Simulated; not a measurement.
# PdSe, r2SCAN: a self-consistent calculation at fixed positions

Program: an electronic-structure code (development build), plane waves with its own PAW datasets. The cell is a known structure type with other elements put in, at an estimated volume. It was generated, and needn't be a real material.

## Input

Lengths are in Å, energies in eV and positions fractional. Keys for the starting density, mixing and convergence are left out.

```yaml
crystal:
  lattice:
    - [0.0, 2.98799021, 2.98799021]
    - [2.98799021, 0.0, 2.98799021]
    - [2.98799021, 2.98799021, 0.0]
  atoms:
    - { symbol: Pd, position: [0.0, 0.0, 0.0], spin: 2.0 }
    - { symbol: Se, position: [0.25, 0.25, 0.25] }
kpoints:
  mp_grid: { grid: [5, 5, 5], shift: [0.0, 0.0, 0.0] }
magnetization:
  spin_polarized: true
scf:
  occupations: { method: fermi_dirac, width: 0.0422 }
hamiltonian:
  pseudopotentials: { kind: paw }
  xc: r2scan
basis:
  ecutwfc: 500
```

## Result

- Free energy: -12463.7727 eV per cell, -6231.8864 eV per atom (its zero depends on the PAW datasets)
- Energy extrapolated to zero smearing: -12463.7634 eV per cell
- Valence electrons: 34
- k-points at the start of the run: 10
- Spin: collinear
- Total spin moment of the cell: about 0.3 μB

Electrons near each atom are the smooth valence density's integral over a sphere (radii in Å: Pd 1.40, Se 1.40). The spheres may overlap, only waves up to 11 Å⁻¹ are summed, and the values aren't ionic charges. The spin moments are the program's own, from other spheres that don't overlap.

| Atom | Electrons | Spin moment, μB |
|---|---|---|
| Pd 1 | 17.11 | 0.13 |
| Se 2 | 14.96 | 0.07 |

Long-wave Fourier components of the smooth valence density, as the integral over the cell of the density times exp(-iG·r), in electrons:

| h k l | d, Å | Re | Im |
|---|---|---|---|
| 0 0 1 | 3.450 | 12.8 | -11.7 |
| 0 1 0 | 3.450 | 12.8 | -11.7 |
| 1 0 0 | 3.450 | 12.8 | -11.7 |
| 1 1 1 | 3.450 | 12.8 | 11.7 |
| 0 1 1 | 2.988 | 0.80 | 0.00 |
| 1 0 1 | 2.988 | 0.80 | 0.00 |
| 1 1 0 | 2.988 | 0.80 | 0.00 |
| 0 1 -1 | 2.113 | 16.2 | 0.00 |
| 1 0 -1 | 2.113 | 16.2 | 0.00 |
| 1 1 2 | 2.113 | 16.2 | 0.00 |
| 1 -1 0 | 2.113 | 16.2 | 0.00 |
| 1 2 1 | 2.113 | 16.2 | 0.00 |
| 2 1 1 | 2.113 | 16.2 | 0.00 |
| 0 1 2 | 1.802 | 6.25 | 6.94 |

This state isn't known to be the ground state.
